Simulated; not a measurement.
# Sn2P2Zn2, a composed functional: a self-consistent calculation at fixed positions

Program: an electronic-structure code (development build), plane waves with its own PAW datasets. The cell is a known structure type with other elements put in, at an estimated volume, with no exact symmetry. It was generated, and needn't be a real material.

## Input

Lengths are in Å, energies in eV and positions fractional. Keys for the starting density, mixing and convergence are left out.

```yaml
crystal:
  lattice:
    - [2.10807212, 3.56105423, -0.04219574]
    - [-2.13494379, 3.57656875, -0.01028581]
    - [-0.06684242, -0.06347069, 8.73739891]
  atoms:
    - { symbol: Sn, position: [0.344379, 0.341324, 0.258729] }
    - { symbol: Sn, position: [0.621771, 0.706486, 0.750948] }
    - { symbol: P, position: [0.018305, 0.98083, 0.999393] }
    - { symbol: P, position: [0.010207, 0.008302, 0.496292] }
    - { symbol: Zn, position: [0.296561, 0.354224, 0.74873] }
    - { symbol: Zn, position: [0.641292, 0.713982, 0.255575] }
kpoints:
  mp_grid: { grid: [5, 5, 2], shift: [0.0, 0.0, 0.5] }
magnetization:
  spin_polarized: false
scf:
  occupations: { method: fermi_dirac }
  lower_state_search: "off"
hamiltonian:
  pseudopotentials: { kind: paw }
  xc: { exchange: pbe, correlation: pbe }
basis:
  ecutwfc: 420
```

## Result

- Free energy: -20193.1151 eV per cell, -3365.5192 eV per atom (its zero depends on the PAW datasets)
- Energy extrapolated to zero smearing: -20193.0581 eV per cell
- Valence electrons: 62
- k-points at the start of the run: 25
- Spin: not polarised

Electrons near each atom are the smooth valence density's integral over a sphere (radii in Å: Sn 1.40, P 1.39, Zn 1.40). The spheres may overlap, only waves up to 11 Å⁻¹ are summed, and the values aren't ionic charges.

| Atom | Electrons |
|---|---|
| Sn 1 | 12.38 |
| Sn 2 | 12.38 |
| P 3 | 3.98 |
| P 4 | 4.02 |
| Zn 5 | 11.51 |
| Zn 6 | 11.54 |

Long-wave Fourier components of the smooth valence density, as its integral over the cell times exp(-iG·r), in electrons:

| h k l | d, Å | Re | Im |
|---|---|---|---|
| 0 0 1 | 8.736 | -1.11 | -0.06 |
| 0 0 2 | 4.368 | -34.5 | 1.97 |
| 0 1 0 | 3.659 | -10.5 | 3.00 |
| 1 0 0 | 3.635 | -15.7 | -3.40 |
| 1 1 0 | 3.568 | -14.3 | 0.29 |
| 0 1 1 | 3.382 | 0.07 | -0.48 |
| 1 0 -1 | 3.381 | -1.47 | -1.41 |
| 0 1 -1 | 3.368 | 0.59 | 1.64 |
| 1 0 1 | 3.332 | 2.38 | 1.72 |
| 1 1 -1 | 3.321 | -1.24 | 0.43 |
| 1 1 1 | 3.287 | 1.99 | -0.52 |
| 0 0 3 | 2.912 | 2.24 | -0.25 |
| 1 0 -2 | 2.823 | 20.1 | 3.02 |
| 0 1 2 | 2.813 | 15.8 | -2.77 |

This state isn't known to be the ground state.
